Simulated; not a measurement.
# NbCsO3, r2SCAN: a self-consistent calculation at fixed positions

Program: an electronic-structure code (development build), plane waves with its own PAW datasets. The cell is a known structure type with other elements put in, at an estimated volume. It was generated, and needn't be a real material.

## Input

Lengths are in Å, energies in eV and positions fractional. Keys for the starting density, mixing and convergence are left out.

```yaml
crystal:
  lattice:
    - [-2.940419, 0.0, 2.952291]
    - [0.0, -4.099142, 0.0]
    - [2.940419, 0.0, 2.952291]
  atoms:
    - { symbol: Nb, position: [0.0, 0.0, 0.0] }
    - { symbol: Cs, position: [0.517, 0.5, 0.517] }
    - { symbol: O, position: [0.021, 0.5, 0.021] }
    - { symbol: O, position: [0.031, 0.0, 0.539] }
    - { symbol: O, position: [0.539, 0.0, 0.031] }
kpoints:
  mp_grid: { grid: [4, 5, 4], shift: [0.5, 0.5, 0.5] }
magnetization:
  spin_polarized: false
scf:
  occupations: { method: fermi_dirac }
  lower_state_search: "off"
hamiltonian:
  pseudopotentials: { kind: paw }
  xc: r2scan
basis:
  ecutwfc: 500
```

## Result

- Free energy: -11960.0792 eV per cell, -2392.0158 eV per atom (its zero depends on the PAW datasets)
- Energy extrapolated to zero smearing: -11960.0792 eV per cell
- Valence electrons: 40
- k-points at the start of the run: 18
- Spin: not polarised

Electrons near each atom are the smooth valence density's integral over a sphere (radii in Å: Nb 1.40, Cs 1.40, O 0.95). The spheres may overlap, only waves up to 11 Å⁻¹ are summed, and the values aren't ionic charges.

| Atom | Electrons |
|---|---|
| Nb 1 | 11.62 |
| Cs 2 | 6.83 |
| O 3 | 5.74 |
| O 4 | 5.74 |
| O 5 | 5.74 |

Long-wave Fourier components of the smooth valence density, as the integral over the cell of the density times exp(-iG·r), in electrons:

| h k l | d, Å | Re | Im |
|---|---|---|---|
| 0 0 1 | 4.167 | 8.96 | 0.15 |
| 1 0 0 | 4.167 | 8.96 | 0.15 |
| 0 1 0 | 4.099 | 8.86 | 0.00 |
| 1 0 1 | 2.952 | 5.53 | 2.11 |
| 1 0 -1 | 2.940 | 4.84 | 0.00 |
| 1 1 0 | 2.922 | 4.82 | 0.55 |
| 1 -1 0 | 2.922 | 4.82 | 0.55 |
| 0 1 1 | 2.922 | 4.82 | 0.55 |
| 0 1 -1 | 2.922 | 4.82 | -0.55 |
| 1 1 1 | 2.396 | -7.01 | 4.60 |
| 1 -1 1 | 2.396 | -7.01 | 4.60 |
| 1 1 -1 | 2.389 | -7.88 | 0.00 |
| 1 -1 -1 | 2.389 | -7.88 | 0.00 |
| 0 0 2 | 2.083 | 13.7 | -3.79 |

This state isn't known to be the ground state.
